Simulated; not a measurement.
# SmKS2, a composed functional +U: a self-consistent calculation at fixed positions

Program: an electronic-structure code (development build), plane waves with its own PAW datasets. The cell is a known structure type with other elements put in, then strained and with its atoms displaced. It was generated, and needn't be a real material.

## Input

Lengths are in Å, energies in eV and positions fractional. Keys for the starting density, mixing and convergence are left out.

```yaml
crystal:
  lattice:
    - [3.872688, 0.083433, 0.098015]
    - [-1.864089, 3.501167, -0.046989]
    - [0.129616, -2.357691, 7.381904]
  atoms:
    - { symbol: Sm, position: [0.49743, 0.980035, 0.507182] }
    - { symbol: K, position: [0.019939, 0.017782, 0.997815] }
    - { symbol: S, position: [0.242811, 0.484924, 0.702247] }
    - { symbol: S, position: [0.767625, 0.517266, 0.304776] }
kpoints:
  mp_grid: { grid: [5, 5, 3], shift: [0.0, 0.5, 0.5] }
magnetization:
  spin_polarized: false
scf:
  occupations: { method: cold, width: 0.1851 }
hamiltonian:
  pseudopotentials: { kind: paw }
  xc: { exchange: rpbe, correlation: lda }
  hubbard:
    projectors: all-electron-ortho-atomic
    sites: [{ species: Sm, l: f, u_eff: 5.1 }]
basis:
  ecutwfc: 420
```

## Result

- Free energy: -11734.3086 eV per cell, -2933.5772 eV per atom (its zero depends on the PAW datasets)
- Energy extrapolated to zero smearing: -11734.3084 eV per cell
- Valence electrons: 37
- k-points at the start of the run: 38
- Spin: not polarised

Electrons near each atom are the smooth valence density's integral over a sphere (radii in Å: Sm 1.40, K 1.40, S 1.32). The spheres may overlap, only waves up to 11 Å⁻¹ are summed, and the values aren't ionic charges.

| Atom | Electrons |
|---|---|
| Sm 1 | 13.80 |
| K 2 | 7.87 |
| S 3 | 5.51 |
| S 4 | 5.48 |

Eigenvalues of the Hubbard occupation matrices (for one spin):

- Sm 1 4f: 0.00 0.01 0.01 0.02 0.71 0.99 1.00

Long-wave Fourier components of the smooth valence density, as its integral over the cell times exp(-iG·r), in electrons:

| h k l | d, Å | Re | Im |
|---|---|---|---|
| 0 0 1 | 7.376 | -9.57 | 0.81 |
| 0 0 2 | 3.688 | 10.3 | -0.51 |
| 0 1 -1 | 3.496 | -2.56 | -2.37 |
| 1 0 0 | 3.437 | -3.64 | -0.89 |
| 0 1 0 | 3.372 | 8.59 | 0.64 |
| 1 -1 0 | 3.278 | -3.71 | 0.96 |
| 1 0 -1 | 3.258 | 8.66 | -0.11 |
| 1 -1 1 | 3.232 | 8.70 | -1.16 |
| 1 0 1 | 2.990 | 18.8 | -1.10 |
| 0 1 -2 | 2.983 | 18.1 | 1.32 |
| 1 -1 -1 | 2.804 | 17.5 | -0.66 |
| 0 1 1 | 2.764 | -1.39 | -1.18 |
| 1 -1 2 | 2.720 | -0.51 | 1.45 |
| 1 0 -2 | 2.667 | -0.86 | -1.49 |

This state isn't known to be the ground state.
